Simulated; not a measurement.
# ZrC, PBE: a self-consistent calculation at fixed positions

Program: an electronic-structure code (development build), plane waves with its own PAW datasets. The cell is a known structure type with other elements put in, at an estimated volume. It was generated, and needn't be a real material.

## Input

Lengths are in Å, energies in eV and positions fractional. Keys for the starting density, mixing and convergence are left out.

```yaml
crystal:
  lattice:
    - [0.0, 2.225486, 2.225486]
    - [2.225486, 0.0, 2.225486]
    - [2.225486, 2.225486, 0.0]
  atoms:
    - { symbol: Zr, position: [0.0, 0.0, 0.0] }
    - { symbol: C, position: [0.5, 0.5, 0.5] }
kpoints:
  mp_grid: { grid: [7, 7, 7], shift: [0.0, 0.0, 0.0] }
magnetization:
  spin_polarized: false
scf:
  occupations: { method: gaussian, width: 0.1678 }
  lower_state_search: "off"
hamiltonian:
  pseudopotentials: { kind: paw }
  xc: pbe
basis:
  ecutwfc: 420
```

## Result

- Free energy: -4435.9139 eV per cell, -2217.9570 eV per atom (its zero depends on the PAW datasets)
- Energy extrapolated to zero smearing: -4435.9122 eV per cell
- Valence electrons: 16
- k-points at the start of the run: 20
- Spin: not polarised

Electrons near each atom are the smooth valence density's integral over a sphere (radii in Å: Zr 1.40, C 1.06). The spheres may overlap, only waves up to 11 Å⁻¹ are summed, and the values aren't ionic charges.

| Atom | Electrons |
|---|---|
| Zr 1 | 10.75 |
| C 2 | 4.07 |

Long-wave Fourier components of the smooth valence density, as its integral over the cell times exp(-iG·r), in electrons:

| h k l | d, Å | Re | Im |
|---|---|---|---|
| 0 0 1 | 2.570 | 2.87 | 0.00 |
| 0 1 0 | 2.570 | 2.87 | 0.00 |
| 1 0 0 | 2.570 | 2.87 | 0.00 |
| 1 1 1 | 2.570 | 2.87 | 0.00 |
| 0 1 1 | 2.225 | 5.49 | 0.00 |
| 1 0 1 | 2.225 | 5.49 | 0.00 |
| 1 1 0 | 2.225 | 5.49 | 0.00 |
| 0 1 -1 | 1.574 | 2.24 | 0.00 |
| 1 0 -1 | 1.574 | 2.24 | 0.00 |
| 1 1 2 | 1.574 | 2.24 | 0.00 |
| 1 2 1 | 1.574 | 2.24 | 0.00 |
| 1 -1 0 | 1.574 | 2.24 | 0.00 |
| 2 1 1 | 1.574 | 2.24 | 0.00 |
| 0 1 2 | 1.342 | 0.63 | 0.00 |

This state isn't known to be the ground state.
